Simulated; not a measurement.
# Re2Pb2Cl2N8, LDA: a self-consistent calculation at fixed positions

Program: an electronic-structure code (development build), plane waves with its own PAW datasets. The cell is a known structure type with other elements put in, at an estimated volume. It was generated, and needn't be a real material.

## Input

Lengths are in Å, energies in eV and positions fractional. Keys for the starting density, mixing and convergence are left out.

```yaml
crystal:
  lattice:
    - [5.73893, 0.0, 0.0]
    - [0.0, 9.536828, 0.0]
    - [0.0, 0.0, 4.51193]
  atoms:
    - { symbol: Re, position: [0.0, 0.13176, 0.24821] }
    - { symbol: Re, position: [0.5, 0.86824, 0.74821] }
    - { symbol: Pb, position: [0.5, 0.32266, 0.7156] }
    - { symbol: Pb, position: [0.0, 0.67734, 0.2156] }
    - { symbol: Cl, position: [0.5, 0.5359, 0.1625] }
    - { symbol: Cl, position: [0.0, 0.4641, 0.6625] }
    - { symbol: "N", position: [0.0, 0.9567, 0.143] }
    - { symbol: "N", position: [0.5, 0.0433, 0.643] }
    - { symbol: "N", position: [0.2526, 0.2225, 0.139] }
    - { symbol: "N", position: [0.2474, 0.7775, 0.639] }
    - { symbol: "N", position: [0.7474, 0.2225, 0.139] }
    - { symbol: "N", position: [0.7526, 0.7775, 0.639] }
    - { symbol: "N", position: [0.0, 0.133, 0.622] }
    - { symbol: "N", position: [0.5, 0.867, 0.122] }
kpoints:
  mp_grid: { grid: [3, 2, 4], shift: [0.5, 0.0, 0.5] }
magnetization:
  spin_polarized: false
scf:
  occupations: { method: fermi_dirac }
  lower_state_search: "off"
hamiltonian:
  pseudopotentials: { kind: paw }
  xc: lda
basis:
  ecutwfc: 420
```

## Result

- Free energy: -49483.3869 eV per cell, -3534.5276 eV per atom (its zero depends on the PAW datasets)
- Energy extrapolated to zero smearing: -49483.1469 eV per cell
- Valence electrons: 112
- k-points at the start of the run: 8
- Spin: not polarised

Electrons near each atom are the smooth valence density's integral over a sphere (radii in Å: Re 1.40, Pb 1.40, Cl 1.28, N 1.02). The spheres may overlap, only waves up to 11 Å⁻¹ are summed, and the values aren't ionic charges.

| Atom | Electrons |
|---|---|
| Re 1 | 15.81 |
| Re 2 | 15.81 |
| Pb 3 | 11.73 |
| Pb 4 | 11.73 |
| Cl 5 | 6.10 |
| Cl 6 | 6.10 |
| N 7 | 4.78 |
| N 8 | 4.78 |
| N 9 | 4.77 |
| N 10 | 4.77 |
| N 11 | 4.77 |
| N 12 | 4.77 |
| N 13 | 4.87 |
| N 14 | 4.87 |

Long-wave Fourier components of the smooth valence density, as its integral over the cell times exp(-iG·r), in electrons:

| h k l | d, Å | Re | Im |
|---|---|---|---|
| 0 1 0 | 9.537 | 13.7 | 0.00 |
| 1 1 0 | 4.917 | 0.00 | -4.15 |
| 1 -1 0 | 4.917 | 0.00 | 4.15 |
| 0 2 0 | 4.768 | -14.6 | 0.00 |
| 0 1 1 | 4.079 | -3.20 | 0.03 |
| 0 1 -1 | 4.079 | 3.20 | 0.03 |
| 1 2 0 | 3.668 | 0.00 | -32.9 |
| 1 -2 0 | 3.668 | 0.00 | 32.9 |
| 1 0 1 | 3.547 | -1.45 | -28.7 |
| 1 0 -1 | 3.547 | -1.45 | 28.7 |
| 1 1 1 | 3.325 | 3.44 | -13.7 |
| 1 1 -1 | 3.325 | 3.44 | 13.7 |
| 1 -1 1 | 3.325 | 3.44 | -13.7 |
| 1 -1 -1 | 3.325 | 3.44 | 13.7 |

This state isn't known to be the ground state.
